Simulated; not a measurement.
# SiF, PBE: a self-consistent calculation at fixed positions

Program: an electronic-structure code (development build), plane waves with its own PAW datasets. The system is an isolated atom, molecule or cluster in a periodic box.

## Input

Lengths are in Å, energies in eV and positions fractional. Keys for the starting density, mixing and convergence are left out.

```yaml
crystal:
  lattice:
    - [9.902599, 0.0, 0.0]
    - [0.0, 9.83341, 0.0]
    - [0.0, 0.0, 11.726531]
  atoms:
    - { symbol: Si, position: [0.483712766, 0.500935932, 0.571015699], spin: 1.0 }
    - { symbol: F, position: [0.516287234, 0.499064068, 0.428984301] }
kpoints:
  mp_grid: { grid: [1, 1, 1], shift: [0.0, 0.0, 0.0] }
magnetization:
  spin_polarized: true
scf:
  occupations: { method: fermi_dirac, width: 0.0315 }
hamiltonian:
  pseudopotentials: { kind: paw }
  xc: pbe
basis:
  ecutwfc: 420
```

## Result

- Free energy: -1441.9809 eV per cell, -720.9905 eV per atom (its zero depends on the PAW datasets)
- Energy extrapolated to zero smearing: -1441.9785 eV per cell
- Valence electrons: 11
- k-points at the start of the run: 1
- Spin: collinear
- Total spin moment of the cell: about 1.0 μB

Electrons near each atom are the smooth valence density's integral over a sphere (radii in Å: Si 1.40, F 0.96). The spheres may overlap, only waves up to 11 Å⁻¹ are summed, and the values aren't ionic charges. The spin moments are the program's own, from other spheres that don't overlap.

| Atom | Electrons | Spin moment, μB |
|---|---|---|
| Si 1 | 3.43 | 0.10 |
| F 2 | 6.70 | 0.04 |

Long-wave Fourier components of the smooth valence density, as its integral over the cell times exp(-iG·r), in electrons:

| h k l | d, Å | Re | Im |
|---|---|---|---|
| 0 0 1 | 11.726 | -9.46 | -1.51 |
| 1 0 0 | 9.903 | -10.3 | 0.37 |
| 0 1 0 | 9.833 | -10.3 | -0.02 |
| 1 0 1 | 7.566 | 9.32 | 1.27 |
| 1 0 -1 | 7.566 | 8.42 | -1.95 |
| 0 1 1 | 7.535 | 8.91 | 1.63 |
| 0 1 -1 | 7.535 | 8.92 | -1.61 |
| 1 1 0 | 6.978 | 9.84 | -0.35 |
| 1 -1 0 | 6.978 | 9.56 | -0.43 |
| 1 1 1 | 5.996 | -8.92 | -1.30 |
| 1 1 -1 | 5.996 | -8.08 | 1.97 |
| 1 -1 1 | 5.996 | -8.70 | -1.37 |
| 1 -1 -1 | 5.996 | -7.85 | 2.14 |
| 0 0 2 | 5.863 | 5.72 | 3.07 |

This state isn't known to be the ground state.
